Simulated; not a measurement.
# Te4Cd4, PBEsol: a self-consistent calculation at fixed positions

Program: an electronic-structure code (development build), plane waves with its own PAW datasets. The cell is a known structure type with other elements put in, at an estimated volume, with no exact symmetry. It was generated, and needn't be a real material.

## Input

Lengths are in Å, energies in eV and positions fractional. Keys for the starting density, mixing and convergence are left out.

```yaml
crystal:
  lattice:
    - [-3.11100711, 3.22572549, 6.40496551]
    - [2.87079577, -3.26626164, 6.30512742]
    - [3.03314864, 3.28824027, -0.07018712]
  atoms:
    - { symbol: Te, position: [0.165346, 0.107475, 0.542431] }
    - { symbol: Te, position: [0.139347, 0.602844, 0.968949] }
    - { symbol: Te, position: [0.627087, 0.080405, 0.991766] }
    - { symbol: Te, position: [0.655454, 0.582096, 0.49773] }
    - { symbol: Cd, position: [0.030972, 0.988763, 0.976417] }
    - { symbol: Cd, position: [0.995743, 0.500942, 0.472448] }
    - { symbol: Cd, position: [0.515177, 0.004932, 0.451416] }
    - { symbol: Cd, position: [0.516578, 0.493839, 0.088828] }
kpoints:
  mp_grid: { grid: [3, 3, 4], shift: [0.0, 0.5, 0.0] }
magnetization:
  spin_polarized: false
scf:
  occupations: { method: cold, width: 0.2756 }
  lower_state_search: "off"
hamiltonian:
  pseudopotentials: { kind: paw }
  xc: pbesol
basis:
  ecutwfc: 420
```

## Result

- Free energy: -60342.8090 eV per cell, -7542.8511 eV per atom (its zero depends on the PAW datasets)
- Energy extrapolated to zero smearing: -60342.8090 eV per cell
- Valence electrons: 144
- k-points at the start of the run: 19
- Spin: not polarised

Electrons near each atom are the smooth valence density's integral over a sphere (radii in Å: Te 1.40, Cd 1.40). The spheres may overlap, only waves up to 11 Å⁻¹ are summed, and the values aren't ionic charges.

| Atom | Electrons |
|---|---|
| Te 1 | 14.28 |
| Te 2 | 14.21 |
| Te 3 | 14.32 |
| Te 4 | 14.42 |
| Cd 5 | 18.79 |
| Cd 6 | 18.90 |
| Cd 7 | 19.03 |
| Cd 8 | 18.93 |

Long-wave Fourier components of the smooth valence density, as its integral over the cell times exp(-iG·r), in electrons:

| h k l | d, Å | Re | Im |
|---|---|---|---|
| 1 0 0 | 7.316 | -1.74 | -0.62 |
| 0 1 0 | 7.151 | -0.20 | -0.07 |
| 1 1 0 | 6.351 | -5.30 | -1.84 |
| 0 0 1 | 4.457 | -1.47 | -7.92 |
| 1 -1 0 | 4.398 | -1.91 | -9.55 |
| 0 1 -1 | 3.935 | 4.75 | -6.34 |
| 1 0 1 | 3.892 | 7.28 | 11.2 |
| 2 1 0 | 3.852 | 0.08 | -5.67 |
| 1 2 0 | 3.779 | -6.89 | 6.33 |
| 1 0 -1 | 3.726 | -4.30 | -18.4 |
| 1 1 -1 | 3.706 | 53.8 | 38.3 |
| 2 0 0 | 3.658 | 46.8 | -52.4 |
| 0 1 1 | 3.646 | 5.19 | 12.7 |
| 1 1 1 | 3.594 | 53.6 | 38.8 |

This state isn't known to be the ground state.
